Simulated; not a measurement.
# H6Li2Eu2, a composed functional: a self-consistent calculation at fixed positions

Program: an electronic-structure code (development build), plane waves with its own PAW datasets. The cell is strained, with displaced atoms. It was generated, and needn't be a real material.

## Input

Lengths are in Å, energies in eV and positions fractional. Keys for the starting density, mixing and convergence are left out.

```yaml
crystal:
  lattice:
    - [3.797671, 0.008362, -3.88126]
    - [-0.027184, 3.818541, -0.035545]
    - [3.809109, -0.062729, 3.892698]
  atoms:
    - { symbol: H, position: [0.246375, 0.002287, 0.25759] }
    - { symbol: H, position: [0.749685, 0.984462, 0.75101] }
    - { symbol: H, position: [0.992017, 0.497764, 0.999255] }
    - { symbol: H, position: [0.496555, 0.501876, 0.50086] }
    - { symbol: H, position: [0.253029, 0.993176, 0.75395] }
    - { symbol: H, position: [0.756727, 0.995503, 0.242051] }
    - { symbol: Li, position: [0.001411, 0.000345, 0.997798] }
    - { symbol: Li, position: [0.505463, 0.990007, 0.499874] }
    - { symbol: Eu, position: [0.001553, 0.494912, 0.493382] }
    - { symbol: Eu, position: [0.500668, 0.50344, 0.000464] }
kpoints:
  mp_grid: { grid: [4, 5, 4], shift: [0.5, 0.5, 0.0] }
magnetization:
  spin_polarized: false
scf:
  occupations: { method: fermi_dirac }
  lower_state_search: standard
hamiltonian:
  pseudopotentials: { kind: paw }
  xc: { exchange: r2scan, correlation: pbesol }
basis:
  ecutwfc: 500
```

## Result

- Free energy: -18081.8941 eV per cell, -1808.1894 eV per atom (its zero depends on the PAW datasets)
- Energy extrapolated to zero smearing: -18081.7449 eV per cell
- Valence electrons: 46
- k-points at the start of the run: 40
- Spin: not polarised

Electrons near each atom are the smooth valence density's integral over a sphere (radii in Å: H 0.66, Li 1.40, Eu 1.40). The spheres may overlap, only waves up to 11 Å⁻¹ are summed, and the values aren't ionic charges.

| Atom | Electrons |
|---|---|
| H 1 | 0.65 |
| H 2 | 0.65 |
| H 3 | 0.65 |
| H 4 | 0.65 |
| H 5 | 0.65 |
| H 6 | 0.65 |
| Li 7 | 3.06 |
| Li 8 | 3.03 |
| Eu 9 | 14.70 |
| Eu 10 | 14.70 |

Long-wave Fourier components of the smooth valence density, as its integral over the cell times exp(-iG·r), in electrons:

| h k l | d, Å | Re | Im |
|---|---|---|---|
| 0 0 1 | 5.444 | 0.05 | -0.57 |
| 1 0 0 | 5.429 | 0.05 | 0.02 |
| 1 0 -1 | 3.886 | -17.3 | 0.71 |
| 0 1 0 | 3.818 | -17.1 | 0.15 |
| 1 0 1 | 3.803 | -17.0 | -0.29 |
| 0 1 -1 | 3.160 | 0.14 | -0.08 |
| 1 1 0 | 3.127 | -0.04 | -0.61 |
| 1 -1 0 | 3.119 | 0.14 | 0.76 |
| 0 1 1 | 3.092 | -0.10 | 0.85 |
| 1 1 -1 | 2.749 | 20.0 | -0.30 |
| 0 0 2 | 2.722 | 19.8 | 0.78 |
| 2 0 0 | 2.714 | 19.8 | -0.24 |
| 1 -1 1 | 2.714 | 19.8 | -0.08 |
| 1 -1 -1 | 2.699 | 19.6 | -0.71 |

This state isn't known to be the ground state.
